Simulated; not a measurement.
# O3Cu2Sr, PBE: a self-consistent calculation at fixed positions

Program: an electronic-structure code (development build), plane waves with its own PAW datasets. The cell matches entry 4124613 of the Crystallography Open Database, at 0.983 times its volume per atom.

## Input

Lengths are in Å, energies in eV and positions fractional. Keys for the starting density, mixing and convergence are left out.

```yaml
crystal:
  lattice:
    - [1.95454063, 5.74877466, 0.0]
    - [1.95454063, -5.74877466, 0.0]
    - [0.0, 0.0, -3.47286068]
  atoms:
    - { symbol: O, position: [0.5, 0.5, 0.0] }
    - { symbol: Cu, position: [0.3342, 0.6658, 0.0] }
    - { symbol: Cu, position: [0.6658, 0.3342, 0.0] }
    - { symbol: O, position: [0.1699, 0.8301, 0.0] }
    - { symbol: O, position: [0.8301, 0.1699, 0.0] }
    - { symbol: Sr, position: [0.0, 0.0, 0.5] }
kpoints:
  mp_grid: { grid: [5, 5, 5], shift: [0.5, 0.5, 0.0] }
magnetization:
  spin_polarized: true
scf:
  occupations: { method: fermi_dirac }
hamiltonian:
  pseudopotentials: { kind: paw }
  xc: pbe
basis:
  ecutwfc: 420
```

## Result

- Free energy: -18497.3101 eV per cell, -3082.8850 eV per atom (its zero depends on the PAW datasets)
- Energy extrapolated to zero smearing: -18497.2717 eV per cell
- Valence electrons: 66
- k-points at the start of the run: 27
- Spin: collinear, with every site's spin moment under 0.01 μB

Electrons near each atom are the smooth valence density's integral over a sphere (radii in Å: O 0.95, Cu 1.40, Sr 1.40). The spheres may overlap, only waves up to 11 Å⁻¹ are summed, and the values aren't ionic charges.

| Atom | Electrons |
|---|---|
| O 1 | 5.71 |
| Cu 2 | 19.25 |
| Cu 3 | 19.25 |
| O 4 | 5.67 |
| O 5 | 5.67 |
| Sr 6 | 8.16 |

Long-wave Fourier components of the smooth valence density, as its integral over the cell times exp(-iG·r), in electrons:

| h k l | d, Å | Re | Im |
|---|---|---|---|
| 1 -1 0 | 5.749 | -9.69 | 0.00 |
| 1 0 0 | 3.701 | -10.2 | 0.00 |
| 0 1 0 | 3.701 | -10.2 | 0.00 |
| 0 0 1 | 3.473 | 39.8 | 0.00 |
| 1 -1 1 | 2.973 | -18.9 | 0.00 |
| 1 -1 -1 | 2.973 | -18.9 | 0.00 |
| 2 -2 0 | 2.874 | -9.60 | 0.00 |
| 2 -1 0 | 2.737 | 19.2 | 0.00 |
| 1 -2 0 | 2.737 | 19.2 | 0.00 |
| 1 0 1 | 2.533 | -17.3 | 0.00 |
| 1 0 -1 | 2.533 | -17.3 | 0.00 |
| 0 1 1 | 2.533 | -17.3 | 0.00 |
| 0 1 -1 | 2.533 | -17.3 | 0.00 |
| 2 -2 1 | 2.214 | -15.2 | 0.00 |

This state isn't known to be the ground state.
